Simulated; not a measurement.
# CeRu2Sn2, r2SCAN: a self-consistent calculation at fixed positions

Program: an electronic-structure code (development build), plane waves with its own PAW datasets. The system is an isolated atom, molecule or cluster in a periodic box.

## Input

Lengths are in Å, energies in eV and positions fractional. Keys for the starting density, mixing and convergence are left out.

```yaml
crystal:
  lattice:
    - [16.333353, 0.0, 0.0]
    - [0.0, 16.333353, 0.0]
    - [0.0, 0.0, 16.333353]
  atoms:
    - { symbol: Ce, position: [0.5, 0.5, 0.5] }
    - { symbol: Ru, position: [0.5, 0.5, 0.679849111] }
    - { symbol: Ru, position: [0.5, 0.5, 0.320150889] }
    - { symbol: Sn, position: [0.35501777, 0.431603621, 0.598485373] }
    - { symbol: Sn, position: [0.64498223, 0.568396379, 0.598485373] }
kpoints:
  mp_grid: { grid: [1, 1, 1], shift: [0.0, 0.0, 0.0] }
magnetization:
  spin_polarized: false
scf:
  occupations: { method: fermi_dirac }
  lower_state_search: standard
hamiltonian:
  pseudopotentials: { kind: paw }
  xc: r2scan
basis:
  ecutwfc: 500
```

## Result

- Free energy: -30433.1387 eV per cell, -6086.6277 eV per atom (its zero depends on the PAW datasets)
- Energy extrapolated to zero smearing: -30432.8408 eV per cell
- Valence electrons: 72
- k-points at the start of the run: 1
- Spin: not polarised

Electrons near each atom are the smooth valence density's integral over a sphere (radii in Å: Ce 1.40, Ru 1.40, Sn 1.40). The spheres may overlap, only waves up to 11 Å⁻¹ are summed, and the values aren't ionic charges.

| Atom | Electrons |
|---|---|
| Ce 1 | 9.34 |
| Ru 2 | 14.71 |
| Ru 3 | 14.73 |
| Sn 4 | 12.08 |
| Sn 5 | 12.08 |

Long-wave Fourier components of the smooth valence density, as its integral over the cell times exp(-iG·r), in electrons:

| h k l | d, Å | Re | Im |
|---|---|---|---|
| 0 0 1 | 16.333 | -47.2 | 16.0 |
| 0 1 0 | 16.333 | -67.8 | 0.00 |
| 1 0 0 | 16.333 | -59.7 | 0.00 |
| 0 1 1 | 11.549 | 44.0 | -14.2 |
| 0 1 -1 | 11.549 | 44.0 | 14.2 |
| 1 0 1 | 11.549 | 37.6 | -9.61 |
| 1 0 -1 | 11.549 | 37.6 | 9.61 |
| 1 1 0 | 11.549 | 47.9 | 0.00 |
| 1 -1 0 | 11.549 | 65.6 | 0.00 |
| 1 1 1 | 9.430 | -28.4 | 3.53 |
| 1 1 -1 | 9.430 | -28.4 | -3.53 |
| 1 -1 1 | 9.430 | -42.5 | 13.5 |
| 1 -1 -1 | 9.430 | -42.5 | -13.5 |
| 0 0 2 | 8.167 | -0.38 | -24.3 |

This state isn't known to be the ground state.
